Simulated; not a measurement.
# B2Be4O6F2, a composed functional: a self-consistent calculation at fixed positions

Program: an electronic-structure code (development build), plane waves with its own PAW datasets. The cell is a slab in vacuum. It was generated, and needn't be a real material.

## Input

Lengths are in Å, energies in eV and positions fractional. Keys for the starting density, mixing and convergence are left out.

```yaml
crystal:
  lattice:
    - [8.8471, 0.0, 0.0]
    - [1.150264, -4.089906, 0.0]
    - [0.0, 0.0, 20.22851329]
  atoms:
    - { symbol: B, position: [0.215235, 0.955317, 0.51979635] }
    - { symbol: B, position: [0.736142, 0.702453, 0.42345015] }
    - { symbol: Be, position: [0.31224, 0.426735, 0.46178896] }
    - { symbol: Be, position: [0.134228, 0.499159, 0.57475247] }
    - { symbol: Be, position: [0.668126, 0.207878, 0.48201754] }
    - { symbol: Be, position: [0.776123, 0.678822, 0.55770233] }
    - { symbol: O, position: [0.188429, 0.802179, 0.57980105] }
    - { symbol: O, position: [0.19528, 0.26327, 0.51939958] }
    - { symbol: O, position: [0.232315, 0.786016, 0.45784754] }
    - { symbol: O, position: [0.692167, 0.375042, 0.55702556] }
    - { symbol: O, position: [0.733096, 0.3887, 0.42019895] }
    - { symbol: O, position: [0.714991, 0.876045, 0.48111029] }
    - { symbol: F, position: [0.476391, 0.323593, 0.47616624] }
    - { symbol: F, position: [0.93298, 0.607824, 0.56994047] }
kpoints:
  mp_grid: { grid: [2, 5, 1], shift: [0.0, 0.5, 0.0] }
magnetization:
  spin_polarized: false
scf:
  occupations: { method: fermi_dirac }
  lower_state_search: "off"
hamiltonian:
  pseudopotentials: { kind: paw }
  xc:
    exchange: { pbe: { weight: 1.0, kappa: 0.474, mu: 0.2347 } }
    correlation: pbe
efield:
  axis: 3
  dipole_correction: true
basis:
  ecutwfc: 420
```

## Result

- Free energy: -5698.1062 eV per cell, -407.0076 eV per atom (its zero depends on the PAW datasets)
- Energy extrapolated to zero smearing: -5698.0741 eV per cell
- Valence electrons: 64
- k-points at the start of the run: 6
- Spin: not polarised

Electrons near each atom are the smooth valence density's integral over a sphere (radii in Å: B 1.15, Be 1.31, O 0.95, F 0.96). The spheres may overlap, only waves up to 11 Å⁻¹ are summed, and the values aren't ionic charges.

| Atom | Electrons |
|---|---|
| B 1 | 5.40 |
| B 2 | 4.29 |
| Be 3 | 4.70 |
| Be 4 | 4.32 |
| Be 5 | 5.42 |
| Be 6 | 4.62 |
| O 7 | 5.89 |
| O 8 | 6.08 |
| O 9 | 5.88 |
| O 10 | 5.61 |
| O 11 | 5.82 |
| O 12 | 6.02 |
| F 13 | 6.83 |
| F 14 | 6.83 |

Long-wave Fourier components of the smooth valence density, as the integral over the cell of the density times exp(-iG·r), in electrons:

| h k l | d, Å | Re | Im |
|---|---|---|---|
| 0 0 1 | 20.229 | -59.7 | 2.42 |
| 0 0 2 | 10.114 | 48.0 | -4.10 |
| 1 0 0 | 8.517 | 0.55 | 2.32 |
| 1 0 1 | 7.849 | 3.30 | 3.67 |
| 1 0 -1 | 7.849 | -3.04 | -6.96 |
| 0 0 3 | 6.743 | -31.9 | 4.50 |
| 1 0 2 | 6.515 | -7.03 | -9.66 |
| 1 0 -2 | 6.515 | 3.14 | 9.34 |
| 1 0 3 | 5.287 | 9.40 | 14.3 |
| 1 0 -3 | 5.287 | -0.73 | -9.28 |
| 0 0 4 | 5.057 | 15.4 | -3.42 |
| 1 0 4 | 4.348 | -9.79 | -16.7 |
| 1 0 -4 | 4.348 | -3.34 | 7.27 |
| 2 0 0 | 4.258 | -22.1 | -10.5 |

This state isn't known to be the ground state.
